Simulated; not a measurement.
# Br4PdNa2, a composed functional: a self-consistent calculation at fixed positions

Program: an electronic-structure code (development build), plane waves with its own PAW datasets. The cell is a known structure type with other elements put in, then strained and with its atoms displaced. It was generated, and needn't be a real material.

## Input

Lengths are in Å, energies in eV and positions fractional. Keys for the starting density, mixing and convergence are left out.

```yaml
crystal:
  lattice:
    - [6.891294, 0.067464, 0.039978]
    - [0.067464, 7.063303, 0.094033]
    - [0.023251, 0.054689, 3.90436]
  atoms:
    - { symbol: Br, position: [0.222053, 0.23095, 0.983888] }
    - { symbol: Br, position: [0.772437, 0.214747, 0.987952] }
    - { symbol: Br, position: [0.768577, 0.761206, 0.012991] }
    - { symbol: Br, position: [0.219545, 0.763978, 0.006303] }
    - { symbol: Pd, position: [0.004542, 0.000157, 0.010837] }
    - { symbol: Na, position: [0.505311, 0.986486, 0.494784] }
    - { symbol: Na, position: [0.999445, 0.504192, 0.470596] }
kpoints:
  mp_grid: { grid: [2, 2, 3], shift: [0, 0, 0] }
magnetization:
  spin_polarized: false
scf:
  occupations: { method: gaussian, width: 0.0979 }
hamiltonian:
  pseudopotentials: { kind: paw }
  xc:
    exchange: pbe
    correlation: pbe
    exx: { coeff: 0.279, omega: 0.124 }
basis:
  ecutwfc: 420
```

## Result

The hybrid ran on the mesh above. Its free energy and density were then corrected to a 3×3×5 mesh, by adding the change that a PBE run showed between the two meshes.

- Free energy: -21096.5869 eV per cell, -3013.7981 eV per atom (its zero depends on the PAW datasets)
- Valence electrons: 64
- k-points at the start of the run: 8
- Spin: not polarised

Electrons near each atom are the smooth valence density's integral over a sphere (radii in Å: Br 1.40, Pd 1.40, Na 1.40). The spheres may overlap, only waves up to 11 Å⁻¹ are summed, and the values aren't ionic charges.

| Atom | Electrons |
|---|---|
| Br 1 | 6.32 |
| Br 2 | 6.40 |
| Br 3 | 6.23 |
| Br 4 | 6.37 |
| Pd 5 | 18.01 |
| Na 6 | 8.15 |
| Na 7 | 8.17 |

Long-wave Fourier components of the smooth valence density, as its integral over the cell times exp(-iG·r), in electrons:

| h k l | d, Å | Re | Im |
|---|---|---|---|
| 0 1 0 | 7.060 | 19.4 | 1.06 |
| 1 0 0 | 6.890 | 20.1 | -0.06 |
| 1 1 0 | 4.979 | -0.07 | -0.27 |
| 1 -1 0 | 4.885 | 0.15 | 0.72 |
| 0 0 1 | 3.903 | 15.9 | -2.29 |
| 0 2 0 | 3.530 | 12.5 | -0.53 |
| 0 1 1 | 3.456 | 15.6 | -0.40 |
| 2 0 0 | 3.445 | 13.0 | -1.92 |
| 1 0 1 | 3.413 | 15.1 | -2.42 |
| 1 0 -1 | 3.380 | 14.6 | 1.31 |
| 0 1 -1 | 3.377 | 13.1 | -0.94 |
| 1 2 0 | 3.166 | 11.0 | -1.64 |
| 2 1 0 | 3.120 | 10.7 | -0.52 |
| 1 -2 0 | 3.118 | 9.61 | 1.75 |

This state isn't known to be the ground state.
